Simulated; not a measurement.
# P2Zn2K2, PBE: a self-consistent calculation at fixed positions

Program: an electronic-structure code (development build), plane waves with its own PAW datasets. The cell is a slab in vacuum. It was generated, and needn't be a real material.

## Input

Lengths are in Å, energies in eV and positions fractional. Keys for the starting density, mixing and convergence are left out.

```yaml
crystal:
  lattice:
    - [4.100968, 0.0, 0.0]
    - [2.210679, -3.594032, 0.0]
    - [0.0, 0.0, 20.155016]
  atoms:
    - { symbol: P, position: [0.400178, 0.175063, 0.319214] }
    - { symbol: P, position: [0.673997, 0.645053, 0.06419] }
    - { symbol: Zn, position: [0.339656, 0.306948, 0.061947] }
    - { symbol: Zn, position: [0.724728, 0.519784, 0.321701] }
    - { symbol: K, position: [0.030925, 0.905361, 0.192314] }
    - { symbol: K, position: [0.099944, 0.778886, 0.449051] }
kpoints:
  mp_grid: { grid: [5, 5, 1], shift: [0.0, 0.5, 0.0] }
magnetization:
  spin_polarized: false
scf:
  occupations: { method: fermi_dirac }
  lower_state_search: "off"
hamiltonian:
  pseudopotentials: { kind: paw }
  xc: pbe
basis:
  ecutwfc: 420
```

## Result

- Free energy: -11226.4337 eV per cell, -1871.0723 eV per atom (its zero depends on the PAW datasets)
- Energy extrapolated to zero smearing: -11226.3937 eV per cell
- Valence electrons: 52
- k-points at the start of the run: 13
- Spin: not polarised

Electrons near each atom are the smooth valence density's integral over a sphere (radii in Å: P 1.39, Zn 1.40, K 1.40). The spheres may overlap, only waves up to 11 Å⁻¹ are summed, and the values aren't ionic charges.

| Atom | Electrons |
|---|---|
| P 1 | 4.49 |
| P 2 | 4.40 |
| Zn 3 | 11.30 |
| Zn 4 | 11.36 |
| K 5 | 7.85 |
| K 6 | 7.82 |

Long-wave Fourier components of the smooth valence density, as its integral over the cell times exp(-iG·r), in electrons:

| h k l | d, Å | Re | Im |
|---|---|---|---|
| 0 0 1 | 20.155 | 3.11 | -32.6 |
| 0 0 2 | 10.078 | 1.67 | 0.66 |
| 0 0 3 | 6.718 | 9.46 | -13.3 |
| 0 0 4 | 5.039 | -0.38 | -13.9 |
| 0 0 5 | 4.031 | -8.46 | -8.44 |
| 1 1 0 | 3.630 | 0.95 | 3.27 |
| 0 1 0 | 3.594 | -6.77 | 1.25 |
| 1 1 1 | 3.572 | -9.25 | 3.12 |
| 1 1 -1 | 3.572 | -5.36 | 7.13 |
| 0 1 1 | 3.538 | 1.16 | -5.71 |
| 0 1 -1 | 3.538 | -1.49 | -13.9 |
| 1 0 0 | 3.493 | 0.88 | -2.44 |
| 1 0 1 | 3.442 | -3.72 | -6.94 |
| 1 0 -1 | 3.442 | -8.91 | -4.25 |

This state isn't known to be the ground state.
